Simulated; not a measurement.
# Hg8Cl8, a composed functional: a self-consistent calculation at fixed positions

Program: an electronic-structure code (development build), plane waves with its own PAW datasets. The cell is a known structure type with other elements put in, at an estimated volume, with no exact symmetry. It was generated, and needn't be a real material.

## Input

Lengths are in Å, energies in eV and positions fractional. Keys for the starting density, mixing and convergence are left out.

```yaml
crystal:
  lattice:
    - [0.02870195, 6.21554868, 0.0241687]
    - [6.32513793, -3.07872082, -0.00057025]
    - [2.68094583, -0.02495714, -9.64584231]
  atoms:
    - { symbol: Hg, position: [0.498982, 0.47925, 0.014532] }
    - { symbol: Hg, position: [0.967713, 0.503097, 0.481051] }
    - { symbol: Hg, position: [0.608636, 0.017057, 0.755247] }
    - { symbol: Hg, position: [0.424398, 0.006646, 0.252679] }
    - { symbol: Hg, position: [0.167035, 0.905157, 0.878855] }
    - { symbol: Hg, position: [0.240608, 0.088324, 0.619074] }
    - { symbol: Hg, position: [0.83829, 0.099488, 0.10614] }
    - { symbol: Hg, position: [0.785504, 0.899151, 0.414594] }
    - { symbol: Cl, position: [0.263317, 0.1551, 0.046448] }
    - { symbol: Cl, position: [0.130866, 0.844934, 0.428608] }
    - { symbol: Cl, position: [0.751319, 0.879588, 0.928225] }
    - { symbol: Cl, position: [0.863212, 0.154757, 0.571275] }
    - { symbol: Cl, position: [0.476534, 0.380945, 0.35893] }
    - { symbol: Cl, position: [0.143028, 0.610762, 0.136324] }
    - { symbol: Cl, position: [0.473536, 0.60927, 0.637673] }
    - { symbol: Cl, position: [0.879843, 0.354875, 0.840929] }
kpoints:
  mp_grid: { grid: [3, 3, 2], shift: [0.0, 0.5, 0.0] }
magnetization:
  spin_polarized: false
scf:
  occupations: { method: fermi_dirac }
  lower_state_search: "off"
hamiltonian:
  pseudopotentials: { kind: paw }
  xc: { exchange: r2scan, correlation: pbe }
basis:
  ecutwfc: 500
```

## Result

- Free energy: -119273.4214 eV per cell, -7454.5888 eV per atom (its zero depends on the PAW datasets)
- Energy extrapolated to zero smearing: -119273.3274 eV per cell
- Valence electrons: 216
- k-points at the start of the run: 10
- Spin: not polarised

Electrons near each atom are the smooth valence density's integral over a sphere (radii in Å: Hg 1.40, Cl 1.28). The spheres may overlap, only waves up to 11 Å⁻¹ are summed, and the values aren't ionic charges.

| Atom | Electrons |
|---|---|
| Hg 1 | 18.80 |
| Hg 2 | 18.89 |
| Hg 3 | 19.07 |
| Hg 4 | 18.74 |
| Hg 5 | 18.69 |
| Hg 6 | 18.69 |
| Hg 7 | 18.61 |
| Hg 8 | 18.73 |
| Cl 9 | 6.70 |
| Cl 10 | 6.80 |
| Cl 11 | 6.58 |
| Cl 12 | 6.71 |
| Cl 13 | 6.19 |
| Cl 14 | 6.19 |
| Cl 15 | 6.21 |
| Cl 16 | 6.26 |

Long-wave Fourier components of the smooth valence density, as the integral over the cell of the density times exp(-iG·r), in electrons:

| h k l | d, Å | Re | Im |
|---|---|---|---|
| 0 0 1 | 9.650 | -1.39 | 1.99 |
| 0 1 0 | 6.111 | 54.8 | -5.77 |
| 0 1 1 | 5.924 | 2.03 | 2.07 |
| 1 0 0 | 5.565 | -3.25 | 3.38 |
| 1 -1 0 | 5.516 | -5.87 | -4.06 |
| 1 0 1 | 5.078 | -12.0 | -2.63 |
| 1 -1 -1 | 5.074 | 4.15 | 4.38 |
| 0 0 2 | 4.825 | 21.8 | 1.71 |
| 0 1 -1 | 4.635 | -0.49 | -14.2 |
| 1 0 -1 | 4.599 | -25.5 | -5.46 |
| 1 -1 1 | 4.546 | 16.0 | 4.16 |
| 0 1 2 | 4.399 | -72.1 | 4.55 |
| 1 -1 -2 | 3.884 | 18.5 | 4.24 |
| 1 0 2 | 3.871 | 20.2 | 14.2 |

This state isn't known to be the ground state.
